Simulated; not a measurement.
# Ho2C4, PBE +U: a self-consistent calculation at fixed positions

Program: an electronic-structure code (development build), plane waves with its own PAW datasets. The cell is a known structure type with other elements put in, at an estimated volume. It was generated, and needn't be a real material.

## Input

Lengths are in Å, energies in eV and positions fractional. Keys for the starting density, mixing and convergence are left out.

```yaml
crystal:
  lattice:
    - [0.0, 7.21567794, 0.0]
    - [3.60783897, 0.0, 0.0]
    - [1.80391899, 1.80391899, -3.0358203]
  atoms:
    - { symbol: Ho, position: [0.0, 0.0, 0.0], spin: 4.0 }
    - { symbol: Ho, position: [0.5, 0.0, 0.0], spin: 4.0 }
    - { symbol: C, position: [0.19755, 0.3951, 0.2098], spin: 0.0 }
    - { symbol: C, position: [0.69755, 0.3951, 0.2098], spin: 0.0 }
    - { symbol: C, position: [0.30245, 0.6049, 0.7902], spin: 0.0 }
    - { symbol: C, position: [0.80245, 0.6049, 0.7902], spin: 0.0 }
kpoints:
  mp_grid: { grid: [3, 6, 6], shift: [0.0, 0.0, 0.0] }
magnetization:
  spin_polarized: true
scf:
  occupations: { method: fermi_dirac }
hamiltonian:
  pseudopotentials: { kind: paw }
  xc: pbe
  hubbard:
    projectors: all-electron-ortho-atomic
    sites: [{ species: Ho, l: f, u: 3.2, j: 0.86 }]
basis:
  ecutwfc: 420
```

## Result

- Free energy: -23644.6706 eV per cell, -3940.7784 eV per atom (its zero depends on the PAW datasets)
- Energy extrapolated to zero smearing: -23644.6237 eV per cell
- Valence electrons: 58
- k-points at the start of the run: 56 (the crystal's symmetry wasn't imposed)
- Spin: collinear
- Total spin moment of the cell: about 7.6 μB

Electrons near each atom are the smooth valence density's integral over a sphere (radii in Å: Ho 1.40, C 1.06). The spheres may overlap, only waves up to 11 Å⁻¹ are summed, and the values aren't ionic charges. The spin moments are the program's own, from other spheres that don't overlap.

| Atom | Electrons | Spin moment, μB |
|---|---|---|
| Ho 1 | 18.92 | 3.85 |
| Ho 2 | 18.92 | 3.85 |
| C 3 | 4.32 | -0.01 |
| C 4 | 4.32 | -0.01 |
| C 5 | 4.32 | -0.01 |
| C 6 | 4.32 | -0.01 |

Long-wave Fourier components of the smooth valence density, as its integral over the cell times exp(-iG·r), in electrons:

| h k l | d, Å | Re | Im |
|---|---|---|---|
| 0 1 0 | 3.102 | 19.8 | 0.00 |
| 2 0 0 | 3.102 | 19.8 | 0.00 |
| 0 1 1 | 3.102 | 19.8 | 0.00 |
| 2 0 1 | 3.102 | 19.8 | 0.00 |
| 0 0 1 | 3.036 | 29.0 | 0.00 |
| 2 -1 0 | 2.551 | 31.8 | 0.00 |
| 2 1 1 | 2.551 | 31.8 | 0.00 |
| 2 1 0 | 1.953 | 19.2 | 0.00 |
| 2 -1 1 | 1.953 | 19.2 | 0.00 |
| 2 -1 -1 | 1.953 | 19.2 | 0.00 |
| 2 1 2 | 1.953 | 19.2 | 0.00 |
| 0 2 1 | 1.804 | 20.0 | 0.00 |
| 4 0 1 | 1.804 | 20.0 | 0.00 |
| 0 1 -1 | 1.765 | 16.8 | 0.00 |

This state isn't known to be the ground state. An open f shell has many self-consistent states, and a run often ends in a higher one.
